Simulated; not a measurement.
# Fe3ZnN, a composed functional: a self-consistent calculation at fixed positions

Program: an electronic-structure code (development build), plane waves with its own PAW datasets. The cell is a known structure type with other elements put in, at an estimated volume. It was generated, and needn't be a real material.

## Input

Lengths are in Å, energies in eV and positions fractional. Keys for the starting density, mixing and convergence are left out.

```yaml
crystal:
  lattice:
    - [3.83389424, 0.0, 0.0]
    - [0.0, 3.83389424, 0.0]
    - [0.0, 0.0, 3.83389424]
  atoms:
    - { symbol: Fe, position: [0.0, 0.5, 0.5] }
    - { symbol: Fe, position: [0.5, 0.0, 0.5] }
    - { symbol: Fe, position: [0.5, 0.5, 0.0] }
    - { symbol: Zn, position: [0.0, 0.0, 0.0] }
    - { symbol: "N", position: [0.5, 0.5, 0.5] }
kpoints:
  mp_grid: { grid: [5, 5, 5], shift: [0.5, 0.5, 0.5] }
magnetization:
  spin_polarized: false
scf:
  occupations: { method: fermi_dirac }
  lower_state_search: "off"
hamiltonian:
  pseudopotentials: { kind: paw }
  xc: { exchange: r2scan, correlation: pbe }
basis:
  ecutwfc: 500
```

## Result

- Free energy: -17164.1475 eV per cell, -3432.8295 eV per atom (its zero depends on the PAW datasets)
- Energy extrapolated to zero smearing: -17164.0479 eV per cell
- Valence electrons: 65
- k-points at the start of the run: 10
- Spin: not polarised

Electrons near each atom are the smooth valence density's integral over a sphere (radii in Å: Fe 1.40, Zn 1.40, N 1.02). The spheres may overlap, only waves up to 11 Å⁻¹ are summed, and the values aren't ionic charges.

| Atom | Electrons |
|---|---|
| Fe 1 | 16.21 |
| Fe 2 | 16.21 |
| Fe 3 | 16.21 |
| Zn 4 | 11.44 |
| N 5 | 5.23 |

Long-wave Fourier components of the smooth valence density, as its integral over the cell times exp(-iG·r), in electrons:

| h k l | d, Å | Re | Im |
|---|---|---|---|
| 0 0 1 | 3.834 | -7.18 | 0.00 |
| 0 1 0 | 3.834 | -7.18 | 0.00 |
| 1 0 0 | 3.834 | -7.18 | 0.00 |
| 0 1 1 | 2.711 | 0.19 | 0.00 |
| 0 1 -1 | 2.711 | 0.19 | 0.00 |
| 1 0 1 | 2.711 | 0.19 | 0.00 |
| 1 0 -1 | 2.711 | 0.19 | 0.00 |
| 1 1 0 | 2.711 | 0.19 | 0.00 |
| 1 -1 0 | 2.711 | 0.19 | 0.00 |
| 1 1 1 | 2.213 | 32.1 | 0.00 |
| 1 1 -1 | 2.213 | 32.1 | 0.00 |
| 1 -1 1 | 2.213 | 32.1 | 0.00 |
| 1 -1 -1 | 2.213 | 32.1 | 0.00 |
| 0 0 2 | 1.917 | 32.2 | 0.00 |

This state isn't known to be the ground state.
